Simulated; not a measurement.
# Si2Ti6B, a composed functional: a self-consistent calculation at fixed positions

Program: an electronic-structure code (development build), plane waves with its own PAW datasets. The cell is strained, with displaced atoms. It was generated, and needn't be a real material.

## Input

Lengths are in Å, energies in eV and positions fractional. Keys for the starting density, mixing and convergence are left out.

```yaml
crystal:
  lattice:
    - [3.54122, 5.921502, 0.029955]
    - [-3.299149, 5.781742, 0.079039]
    - [-0.024087, 0.030881, 3.533414]
  atoms:
    - { symbol: Si, position: [0.352918, 0.355544, 0.494412] }
    - { symbol: Si, position: [0.669962, 0.685201, 0.530168] }
    - { symbol: Ti, position: [0.56141, 0.435118, 0.003257] }
    - { symbol: Ti, position: [0.408046, 0.987871, 0.979379] }
    - { symbol: Ti, position: [0.97584, 0.604067, 0.029008] }
    - { symbol: Ti, position: [0.20461, 0.733366, 0.434511] }
    - { symbol: Ti, position: [0.763841, 0.983389, 0.49995] }
    - { symbol: Ti, position: [0.004063, 0.216685, 0.469321] }
    - { symbol: B, position: [0.999811, 0.980205, 0.011912] }
kpoints:
  mp_grid: { grid: [3, 3, 5], shift: [0.5, 0.0, 0.5] }
magnetization:
  spin_polarized: false
scf:
  occupations: { method: fermi_dirac }
  lower_state_search: "off"
hamiltonian:
  pseudopotentials: { kind: paw }
  xc: { exchange: { rpbe: 0.59, pbe: 0.41 }, correlation: lyp }
basis:
  ecutwfc: 420
```

## Result

- Free energy: -16453.4814 eV per cell, -1828.1646 eV per atom (its zero depends on the PAW datasets)
- Energy extrapolated to zero smearing: -16453.3290 eV per cell
- Valence electrons: 83
- k-points at the start of the run: 23
- Spin: not polarised

Electrons near each atom are the smooth valence density's integral over a sphere (radii in Å: Si 1.40, Ti 1.40, B 1.15). The spheres may overlap, only waves up to 11 Å⁻¹ are summed, and the values aren't ionic charges.

| Atom | Electrons |
|---|---|
| Si 1 | 3.77 |
| Si 2 | 3.70 |
| Ti 3 | 10.93 |
| Ti 4 | 10.80 |
| Ti 5 | 11.00 |
| Ti 6 | 11.36 |
| Ti 7 | 11.15 |
| Ti 8 | 10.88 |
| B 9 | 2.85 |

Long-wave Fourier components of the smooth valence density, as its integral over the cell times exp(-iG·r), in electrons:

| h k l | d, Å | Re | Im |
|---|---|---|---|
| 1 0 0 | 6.010 | 5.47 | 0.17 |
| 1 1 0 | 5.847 | 4.30 | 3.90 |
| 0 1 0 | 5.798 | 3.49 | 4.97 |
| 0 0 1 | 3.533 | -0.94 | -5.43 |
| 2 1 0 | 3.448 | -9.40 | -1.19 |
| 1 -1 0 | 3.418 | -6.60 | -1.17 |
| 1 2 0 | 3.328 | -17.6 | -4.66 |
| 1 0 -1 | 3.050 | -10.5 | 3.65 |
| 1 1 1 | 3.049 | -8.56 | -6.80 |
| 0 1 1 | 3.046 | -8.74 | 3.60 |
| 1 0 1 | 3.041 | -15.2 | -5.35 |
| 2 0 0 | 3.005 | 9.68 | 0.88 |
| 1 1 -1 | 2.999 | -11.0 | -0.72 |
| 0 1 -1 | 2.988 | -12.7 | -0.38 |

This state isn't known to be the ground state.
